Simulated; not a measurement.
# Mg8Au4, a composed functional: a self-consistent calculation at fixed positions

Program: an electronic-structure code (development build), plane waves with its own PAW datasets. The cell is a slab in vacuum. It was generated, and needn't be a real material.

## Input

Lengths are in Å, energies in eV and positions fractional. Keys for the starting density, mixing and convergence are left out.

```yaml
crystal:
  lattice:
    - [4.425721, 0.0, 0.0]
    - [-0.01629, -5.986594, 0.0]
    - [0.0, 0.0, 15.414759]
  atoms:
    - { symbol: Mg, position: [0.28678, 0.827323, 0.148879] }
    - { symbol: Mg, position: [0.77969, 0.66072, 0.420853] }
    - { symbol: Mg, position: [0.285489, 0.312282, 0.365316] }
    - { symbol: Mg, position: [0.730497, 0.18396, 0.105165] }
    - { symbol: Au, position: [0.2621, 0.320402, 0.199556] }
    - { symbol: Au, position: [0.744374, 0.212282, 0.437264] }
    - { symbol: Au, position: [0.281525, 0.824746, 0.323455] }
    - { symbol: Au, position: [0.768241, 0.639053, 0.086312] }
    - { symbol: Mg, position: [0.272259, 0.470466, 0.025086] }
    - { symbol: Mg, position: [0.771117, 0.017962, 0.29266] }
    - { symbol: Mg, position: [0.235239, 0.940598, 0.006768] }
    - { symbol: Mg, position: [0.818773, 0.530332, 0.258219] }
kpoints:
  mp_grid: { grid: [4, 3, 1], shift: [0.0, 0.5, 0.0] }
magnetization:
  spin_polarized: false
scf:
  occupations: { method: fermi_dirac }
  lower_state_search: "off"
hamiltonian:
  pseudopotentials: { kind: paw }
  xc: { exchange: r2scan, correlation: pbesol }
basis:
  ecutwfc: 500
```

## Result

- Free energy: -68135.5281 eV per cell, -5677.9607 eV per atom (its zero depends on the PAW datasets)
- Energy extrapolated to zero smearing: -68135.4644 eV per cell
- Valence electrons: 156
- k-points at the start of the run: 7
- Spin: not polarised

Electrons near each atom are the smooth valence density's integral over a sphere (radii in Å: Mg 1.40, Au 1.40). The spheres may overlap, only waves up to 11 Å⁻¹ are summed, and the values aren't ionic charges.

| Atom | Electrons |
|---|---|
| Mg 1 | 9.20 |
| Mg 2 | 8.92 |
| Mg 3 | 9.24 |
| Mg 4 | 9.01 |
| Au 5 | 18.02 |
| Au 6 | 17.95 |
| Au 7 | 18.01 |
| Au 8 | 18.02 |
| Mg 9 | 9.05 |
| Mg 10 | 9.27 |
| Mg 11 | 8.92 |
| Mg 12 | 9.17 |

Long-wave Fourier components of the smooth valence density, as its integral over the cell times exp(-iG·r), in electrons:

| h k l | d, Å | Re | Im |
|---|---|---|---|
| 0 0 1 | 15.415 | 11.1 | -98.3 |
| 0 0 2 | 7.707 | 0.11 | 1.64 |
| 0 1 0 | 5.987 | -7.16 | -2.39 |
| 0 1 1 | 5.580 | -10.1 | 17.7 |
| 0 1 -1 | 5.580 | -7.71 | 8.88 |
| 0 0 3 | 5.138 | 14.4 | -33.4 |
| 0 1 2 | 4.728 | 1.04 | 11.6 |
| 0 1 -2 | 4.728 | -5.79 | -13.0 |
| 1 0 0 | 4.426 | -2.02 | -0.25 |
| 1 0 1 | 4.254 | -3.83 | -16.1 |
| 1 0 -1 | 4.254 | 3.97 | -19.0 |
| 0 1 3 | 3.899 | 8.74 | 24.2 |
| 0 1 -3 | 3.899 | 8.08 | 12.7 |
| 0 0 4 | 3.854 | -6.45 | -6.44 |

This state isn't known to be the ground state.
